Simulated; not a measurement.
# C4O4, PBE: a self-consistent calculation at fixed positions

Program: an electronic-structure code (development build), plane waves with its own PAW datasets. The cell is strained, with displaced atoms. It was generated, and needn't be a real material.

## Input

Lengths are in Å, energies in eV and positions fractional. Keys for the starting density, mixing and convergence are left out.

```yaml
crystal:
  lattice:
    - [5.82174106, 0.02868258, 0.03862073]
    - [0.02868258, 5.84503073, 0.04806101]
    - [0.03862073, 0.04806101, 5.73459832]
  atoms:
    - { symbol: C, position: [0.95454683, 0.95333589, 0.9545805] }
    - { symbol: C, position: [0.54825451, 0.03531005, 0.45407181] }
    - { symbol: C, position: [0.46280782, 0.54154039, 0.04736744] }
    - { symbol: C, position: [0.0356247, 0.45341085, 0.53253081] }
    - { symbol: O, position: [0.06960892, 0.07717976, 0.07457494] }
    - { symbol: O, position: [0.43859175, 0.92333201, 0.57021278] }
    - { symbol: O, position: [0.57057347, 0.43362208, 0.94000148] }
    - { symbol: O, position: [0.93208792, 0.57108955, 0.42575838] }
kpoints:
  mp_grid: { grid: [3, 3, 3], shift: [0.0, 0.0, 0.5] }
magnetization:
  spin_polarized: false
scf:
  occupations: { method: fermi_dirac }
  lower_state_search: "off"
hamiltonian:
  pseudopotentials: { kind: paw }
  xc: pbe
basis:
  ecutwfc: 420
```

## Result

- Free energy: -3265.9010 eV per cell, -408.2376 eV per atom (its zero depends on the PAW datasets)
- Energy extrapolated to zero smearing: -3265.9010 eV per cell
- Valence electrons: 40
- k-points at the start of the run: 14
- Spin: not polarised

Electrons near each atom are the smooth valence density's integral over a sphere (radii in Å: C 1.06, O 0.95). The spheres may overlap, only waves up to 11 Å⁻¹ are summed, and the values aren't ionic charges.

| Atom | Electrons |
|---|---|
| C 1 | 4.26 |
| C 2 | 4.78 |
| C 3 | 5.04 |
| C 4 | 4.95 |
| O 5 | 5.82 |
| O 6 | 6.00 |
| O 7 | 6.10 |
| O 8 | 6.06 |

Long-wave Fourier components of the smooth valence density, as its integral over the cell times exp(-iG·r), in electrons:

| h k l | d, Å | Re | Im |
|---|---|---|---|
| 0 1 0 | 5.844 | -0.24 | 0.24 |
| 1 0 0 | 5.821 | -0.06 | 0.62 |
| 0 0 1 | 5.734 | 0.05 | -0.92 |
| 1 1 0 | 4.144 | -0.30 | -5.10 |
| 0 1 1 | 4.127 | -0.66 | -4.56 |
| 1 0 1 | 4.112 | -0.29 | -4.84 |
| 1 -1 0 | 4.104 | 0.08 | -3.82 |
| 0 1 -1 | 4.059 | 0.01 | -5.44 |
| 1 0 -1 | 4.058 | -0.18 | 4.61 |
| 1 1 1 | 3.393 | 22.2 | 0.92 |
| 1 -1 -1 | 3.341 | 22.4 | 0.58 |
| 1 -1 1 | 3.334 | 22.0 | -1.74 |
| 1 1 -1 | 3.326 | 22.0 | -1.13 |
| 0 2 0 | 2.922 | 17.3 | 0.17 |

This state isn't known to be the ground state.
